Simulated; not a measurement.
# Br4Os, a composed functional: a self-consistent calculation at fixed positions

Program: an electronic-structure code (development build), plane waves with its own PAW datasets. The cell is a known structure type with other elements put in, at an estimated volume. It was generated, and needn't be a real material.

## Input

Lengths are in Å, energies in eV and positions fractional. Keys for the starting density, mixing and convergence are left out.

```yaml
crystal:
  lattice:
    - [4.254214, 4.46722, 0.0]
    - [4.254214, -4.46722, 0.0]
    - [0.0, 0.0, -3.820154]
  atoms:
    - { symbol: Br, position: [0.1894, 0.8106, 0.5] }
    - { symbol: Br, position: [0.8106, 0.1894, 0.5] }
    - { symbol: Os, position: [0.0, 0.0, 0.0], spin: 2.0 }
    - { symbol: Br, position: [0.2852, 0.2852, 0.0] }
    - { symbol: Br, position: [0.7148, 0.7148, 0.0] }
kpoints:
  mp_grid: { grid: [3, 3, 5], shift: [0, 0, 0] }
magnetization:
  spin_polarized: true
scf:
  occupations: { method: fermi_dirac }
hamiltonian:
  pseudopotentials: { kind: paw }
  xc: { exchange: pbe, correlation: pbe, exx: { coeff: 0.195 } }
basis:
  ecutwfc: 420
```

## Result

- Free energy: -22522.5085 eV per cell, -4504.5017 eV per atom (its zero depends on the PAW datasets)
- Energy extrapolated to zero smearing: -22522.5085 eV per cell
- Valence electrons: 44
- k-points at the start of the run: 12
- Spin: collinear
- Total spin moment of the cell: about 2.0 μB

Electrons near each atom are the smooth valence density's integral over a sphere (radii in Å: Br 1.40, Os 1.40). The spheres may overlap, only waves up to 11 Å⁻¹ are summed, and the values aren't ionic charges. The spin moments are the program's own, from other spheres that don't overlap.

| Atom | Electrons | Spin moment, μB |
|---|---|---|
| Br 1 | 6.11 | 0.01 |
| Br 2 | 6.11 | 0.01 |
| Os 3 | 14.66 | 1.19 |
| Br 4 | 6.10 | 0.15 |
| Br 5 | 6.10 | 0.15 |

Long-wave Fourier components of the smooth valence density, as its integral over the cell times exp(-iG·r), in electrons:

| h k l | d, Å | Re | Im |
|---|---|---|---|
| 0 1 0 | 6.162 | 15.4 | 0.00 |
| 1 0 0 | 6.162 | 15.4 | 0.00 |
| 1 -1 0 | 4.467 | 14.6 | 0.00 |
| 1 1 0 | 4.254 | 12.2 | 0.00 |
| 0 0 1 | 3.820 | 10.8 | 0.00 |
| 0 1 1 | 3.247 | 5.86 | 0.00 |
| 0 1 -1 | 3.247 | 5.86 | 0.00 |
| 1 0 1 | 3.247 | 5.86 | 0.00 |
| 1 0 -1 | 3.247 | 5.86 | 0.00 |
| 0 2 0 | 3.081 | -0.38 | 0.00 |
| 2 0 0 | 3.081 | -0.38 | 0.00 |
| 1 -1 1 | 2.903 | 17.7 | 0.00 |
| 1 -1 -1 | 2.903 | 17.7 | 0.00 |
| 1 1 1 | 2.842 | -1.22 | 0.00 |

This state isn't known to be the ground state.
